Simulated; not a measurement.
# ReSb, a composed functional: a self-consistent calculation at fixed positions

Program: an electronic-structure code (development build), plane waves with its own PAW datasets. The cell is a known structure type with other elements put in, at an estimated volume. It was generated, and needn't be a real material.

## Input

Lengths are in Å, energies in eV and positions fractional. Keys for the starting density, mixing and convergence are left out.

```yaml
crystal:
  lattice:
    - [0.0, 2.902899, 2.902899]
    - [2.902899, 0.0, 2.902899]
    - [2.902899, 2.902899, 0.0]
  atoms:
    - { symbol: Re, position: [0.0, 0.0, 0.0] }
    - { symbol: Sb, position: [0.25, 0.25, 0.25] }
kpoints:
  mp_grid: { grid: [3, 3, 3], shift: [0, 0, 0] }
magnetization:
  spin_polarized: false
scf:
  occupations: { method: fermi_dirac, width: 0.023 }
hamiltonian:
  pseudopotentials: { kind: paw }
  xc: { preset: r2scan0, exx: 0.183 }
basis:
  ecutwfc: 500
```

## Result

The hybrid ran on the mesh above. Its free energy and density were then corrected to a 5×5×5 mesh, by adding the change that an r2SCAN run showed between the two meshes.

- Free energy: -17373.6787 eV per cell, -8686.8394 eV per atom (its zero depends on the PAW datasets)
- Valence electrons: 30
- k-points at the start of the run: 4
- Spin: not polarised

Electrons near each atom are the smooth valence density's integral over a sphere (radii in Å: Re 1.40, Sb 1.40). The spheres may overlap, only waves up to 11 Å⁻¹ are summed, and the values aren't ionic charges.

| Atom | Electrons |
|---|---|
| Re 1 | 13.86 |
| Sb 2 | 13.62 |

Long-wave Fourier components of the smooth valence density, as its integral over the cell times exp(-iG·r), in electrons:

| h k l | d, Å | Re | Im |
|---|---|---|---|
| 0 0 1 | 3.352 | 9.20 | -9.69 |
| 0 1 0 | 3.352 | 9.20 | -9.69 |
| 1 0 0 | 3.352 | 9.20 | -9.69 |
| 1 1 1 | 3.352 | 9.20 | 9.69 |
| 0 1 1 | 2.903 | -0.64 | 0.00 |
| 1 0 1 | 2.903 | -0.64 | 0.00 |
| 1 1 0 | 2.903 | -0.64 | 0.00 |
| 0 1 -1 | 2.053 | 10.9 | 0.00 |
| 1 0 -1 | 2.053 | 10.9 | 0.00 |
| 1 1 2 | 2.053 | 10.9 | 0.00 |
| 1 2 1 | 2.053 | 10.9 | 0.00 |
| 1 -1 0 | 2.053 | 10.9 | 0.00 |
| 2 1 1 | 2.053 | 10.9 | 0.00 |
| 1 1 -1 | 1.750 | 3.43 | -4.84 |

This state isn't known to be the ground state.
